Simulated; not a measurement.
# CdTiO3, a composed functional: a self-consistent calculation at fixed positions

Program: an electronic-structure code (development build), plane waves with its own PAW datasets. The cell is a known structure type with other elements put in, then strained and with its atoms displaced. It was generated, and needn't be a real material.

## Input

Lengths are in Å, energies in eV and positions fractional. Keys for the starting density, mixing and convergence are left out.

```yaml
crystal:
  lattice:
    - [3.77282, 0.011932, 0.01222]
    - [0.011932, 3.746958, -0.027714]
    - [0.01222, -0.027714, 3.769652]
  atoms:
    - { symbol: Cd, position: [0.025393, 0.99713, 0.986199], spin: 0.0 }
    - { symbol: Ti, position: [0.517309, 0.509783, 0.515071], spin: 1.0 }
    - { symbol: O, position: [0.002928, 0.493495, 0.521488], spin: 0.0 }
    - { symbol: O, position: [0.511417, 0.984594, 0.512145], spin: 0.0 }
    - { symbol: O, position: [0.480984, 0.523365, 0.005158], spin: 0.0 }
kpoints:
  mp_grid: { grid: [3, 3, 3], shift: [0, 0, 0] }
magnetization:
  spin_polarized: true
scf:
  occupations: { method: gaussian, width: 0.0769 }
hamiltonian:
  pseudopotentials: { kind: paw }
  xc: { preset: r2scan0, exx: 0.271 }
basis:
  ecutwfc: 500
```

## Result

The hybrid ran on the mesh above. Its free energy and density were then corrected to a 5×5×5 mesh, by adding the change that an r2SCAN run showed between the two meshes.

- Free energy: -12479.0517 eV per cell, -2495.8103 eV per atom (its zero depends on the PAW datasets)
- Valence electrons: 50
- k-points at the start of the run: 14
- Spin: collinear, with every site's spin moment under 0.01 μB

Electrons near each atom are the smooth valence density's integral over a sphere (radii in Å: Cd 1.40, Ti 1.40, O 0.95). The spheres may overlap, only waves up to 11 Å⁻¹ are summed, and the values aren't ionic charges.

| Atom | Electrons |
|---|---|
| Cd 1 | 18.35 |
| Ti 2 | 12.78 |
| O 3 | 5.85 |
| O 4 | 5.87 |
| O 5 | 5.85 |

Long-wave Fourier components of the smooth valence density, as the integral over the cell of the density times exp(-iG·r), in electrons:

| h k l | d, Å | Re | Im |
|---|---|---|---|
| 1 0 0 | 3.773 | 1.69 | -1.85 |
| 0 0 1 | 3.769 | 1.83 | 3.03 |
| 0 1 0 | 3.747 | 1.83 | 1.83 |
| 0 1 -1 | 2.677 | 14.6 | -0.16 |
| 1 0 1 | 2.675 | 14.5 | -2.57 |
| 1 1 0 | 2.667 | 14.4 | -3.18 |
| 1 0 -1 | 2.658 | 14.2 | -4.22 |
| 1 -1 0 | 2.650 | 14.2 | -0.43 |
| 0 1 1 | 2.638 | 14.4 | 0.55 |
| 1 -1 1 | 2.183 | 15.2 | -0.90 |
| 1 1 -1 | 2.183 | 15.1 | -1.03 |
| 1 1 1 | 2.171 | 15.5 | 0.07 |
| 1 -1 -1 | 2.153 | 14.7 | -1.98 |
| 2 0 0 | 1.886 | 20.9 | -3.49 |

This state isn't known to be the ground state. A hybrid can settle in a wrong state on a partly filled d or f shell, so these values are doubtful.
